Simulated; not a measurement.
# Pt2Ni2O6, a composed functional: a self-consistent calculation at fixed positions

Program: an electronic-structure code (development build), plane waves with its own PAW datasets. The cell is a known structure type with other elements put in, at an estimated volume. It was generated, and needn't be a real material.

## Input

Lengths are in Å, energies in eV and positions fractional. Keys for the starting density, mixing and convergence are left out.

```yaml
crystal:
  lattice:
    - [2.488617, 4.310408, 0.0]
    - [-2.488617, 4.310408, 0.0]
    - [0.0, -2.873606, 4.117406]
  atoms:
    - { symbol: Pt, position: [0.0, 0.0, 0.0] }
    - { symbol: Pt, position: [0.5, 0.5, 0.5] }
    - { symbol: Ni, position: [0.2212, 0.2212, 0.6636] }
    - { symbol: Ni, position: [0.7212, 0.7212, 0.1636] }
    - { symbol: O, position: [0.3973, 0.5233, 0.8629] }
    - { symbol: O, position: [0.9423, 0.3973, 0.8629] }
    - { symbol: O, position: [0.5233, 0.9423, 0.8629] }
    - { symbol: O, position: [0.4423, 0.0233, 0.3629] }
    - { symbol: O, position: [0.0233, 0.8973, 0.3629] }
    - { symbol: O, position: [0.8973, 0.4423, 0.3629] }
kpoints:
  mp_grid: { grid: [3, 3, 3], shift: [0, 0, 0] }
magnetization:
  spin_polarized: false
scf:
  occupations: { method: fermi_dirac }
hamiltonian:
  pseudopotentials: { kind: paw }
  xc:
    exchange: pbe
    correlation: pbe
    exx: [{ coeff: 0.281, omega: 1.179 }, { coeff: 0.13 }]
basis:
  ecutwfc: 420
```

## Result

The hybrid ran on the mesh above. Its free energy and density were then corrected to a 5×5×5 mesh, by adding the change that a PBE run showed between the two meshes.

- Free energy: -40108.1026 eV per cell, -4010.8103 eV per atom (its zero depends on the PAW datasets)
- Valence electrons: 108
- k-points at the start of the run: 6
- Spin: not polarised

Electrons near each atom are the smooth valence density's integral over a sphere (radii in Å: Pt 1.40, Ni 1.38, O 0.95). The spheres may overlap, only waves up to 11 Å⁻¹ are summed, and the values aren't ionic charges.

| Atom | Electrons |
|---|---|
| Pt 1 | 17.03 |
| Pt 2 | 17.03 |
| Ni 3 | 20.23 |
| Ni 4 | 20.23 |
| O 5 | 5.80 |
| O 6 | 5.80 |
| O 7 | 5.80 |
| O 8 | 5.80 |
| O 9 | 5.80 |
| O 10 | 5.80 |

Long-wave Fourier components of the smooth valence density, as its integral over the cell times exp(-iG·r), in electrons:

| h k l | d, Å | Re | Im |
|---|---|---|---|
| 1 1 0 | 3.535 | -8.59 | -15.8 |
| 0 1 -1 | 3.535 | -8.59 | 15.8 |
| 1 0 -1 | 3.535 | -8.59 | 15.8 |
| 0 1 1 | 2.510 | 32.6 | 10.7 |
| 1 0 1 | 2.510 | 32.6 | 10.7 |
| 1 1 -2 | 2.510 | 32.6 | -10.7 |
| 1 2 -1 | 2.489 | 33.4 | 0.00 |
| 2 1 -1 | 2.489 | 33.4 | 0.00 |
| 1 -1 0 | 2.489 | 33.4 | 0.00 |
| 1 2 0 | 2.130 | -7.29 | 6.21 |
| 2 1 0 | 2.130 | 7.29 | -6.21 |
| 1 2 -2 | 2.130 | 7.29 | 6.21 |
| 1 -1 1 | 2.130 | -7.29 | 6.21 |
| 1 -1 -1 | 2.130 | 7.29 | 6.21 |

This state isn't known to be the ground state.
